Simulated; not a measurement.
# S8Tm4, PBE: a self-consistent calculation at fixed positions

Program: an electronic-structure code (development build), plane waves with its own PAW datasets. The cell is a known structure type with other elements put in, then strained and with its atoms displaced. It was generated, and needn't be a real material.

## Input

Lengths are in Å, energies in eV and positions fractional. Keys for the starting density, mixing and convergence are left out.

```yaml
crystal:
  lattice:
    - [6.51722, -0.159593, -0.032477]
    - [-0.161704, 6.430388, 0.076751]
    - [-1.126496, 0.103943, 6.101545]
  atoms:
    - { symbol: S, position: [0.449942, 0.735968, 0.458847] }
    - { symbol: S, position: [0.542788, 0.281323, 0.004531] }
    - { symbol: S, position: [0.544562, 0.261157, 0.510611] }
    - { symbol: S, position: [0.453475, 0.739417, 0.993293] }
    - { symbol: Tm, position: [0.284471, 0.043167, 0.172997] }
    - { symbol: Tm, position: [0.694907, 0.546314, 0.252995] }
    - { symbol: Tm, position: [0.714368, 0.006653, 0.79685] }
    - { symbol: Tm, position: [0.277258, 0.395669, 0.698207] }
    - { symbol: S, position: [0.08761, 0.327402, 0.335554] }
    - { symbol: S, position: [0.940178, 0.848546, 0.145396] }
    - { symbol: S, position: [0.949205, 0.69305, 0.632835] }
    - { symbol: S, position: [0.07092, 0.179675, 0.878489] }
kpoints:
  mp_grid: { grid: [3, 3, 3], shift: [0.5, 0.0, 0.0] }
magnetization:
  spin_polarized: false
scf:
  occupations: { method: fermi_dirac }
  lower_state_search: "off"
hamiltonian:
  pseudopotentials: { kind: paw }
  xc: pbe
basis:
  ecutwfc: 420
```

## Result

- Free energy: -58872.1798 eV per cell, -4906.0150 eV per atom (its zero depends on the PAW datasets)
- Energy extrapolated to zero smearing: -58871.5496 eV per cell
- Valence electrons: 140
- k-points at the start of the run: 14
- Spin: not polarised

Electrons near each atom are the smooth valence density's integral over a sphere (radii in Å: S 1.32, Tm 1.40). The spheres may overlap, only waves up to 11 Å⁻¹ are summed, and the values aren't ionic charges.

| Atom | Electrons |
|---|---|
| S 1 | 5.23 |
| S 2 | 5.62 |
| S 3 | 5.47 |
| S 4 | 5.39 |
| Tm 5 | 21.28 |
| Tm 6 | 21.19 |
| Tm 7 | 21.02 |
| Tm 8 | 21.33 |
| S 9 | 5.31 |
| S 10 | 5.33 |
| S 11 | 5.07 |
| S 12 | 5.68 |

Long-wave Fourier components of the smooth valence density, as its integral over the cell times exp(-iG·r), in electrons:

| h k l | d, Å | Re | Im |
|---|---|---|---|
| 0 1 0 | 6.423 | 3.20 | -13.2 |
| 1 0 0 | 6.398 | -20.5 | -2.67 |
| 0 0 1 | 6.095 | 9.43 | -1.57 |
| 1 0 -1 | 4.889 | -2.31 | -0.85 |
| 1 -1 0 | 4.637 | 25.3 | -2.84 |
| 0 1 1 | 4.476 | 36.2 | 5.64 |
| 1 1 0 | 4.436 | -18.7 | 0.64 |
| 0 1 -1 | 4.369 | 10.3 | -5.91 |
| 1 0 1 | 4.053 | -0.77 | 5.09 |
| 1 -1 -1 | 3.994 | 54.1 | -1.64 |
| 1 1 -1 | 3.794 | 63.8 | -4.13 |
| 1 -1 1 | 3.447 | -52.9 | -9.51 |
| 1 1 1 | 3.410 | -57.8 | -12.4 |
| 0 2 0 | 3.212 | 29.9 | -1.35 |

This state isn't known to be the ground state.
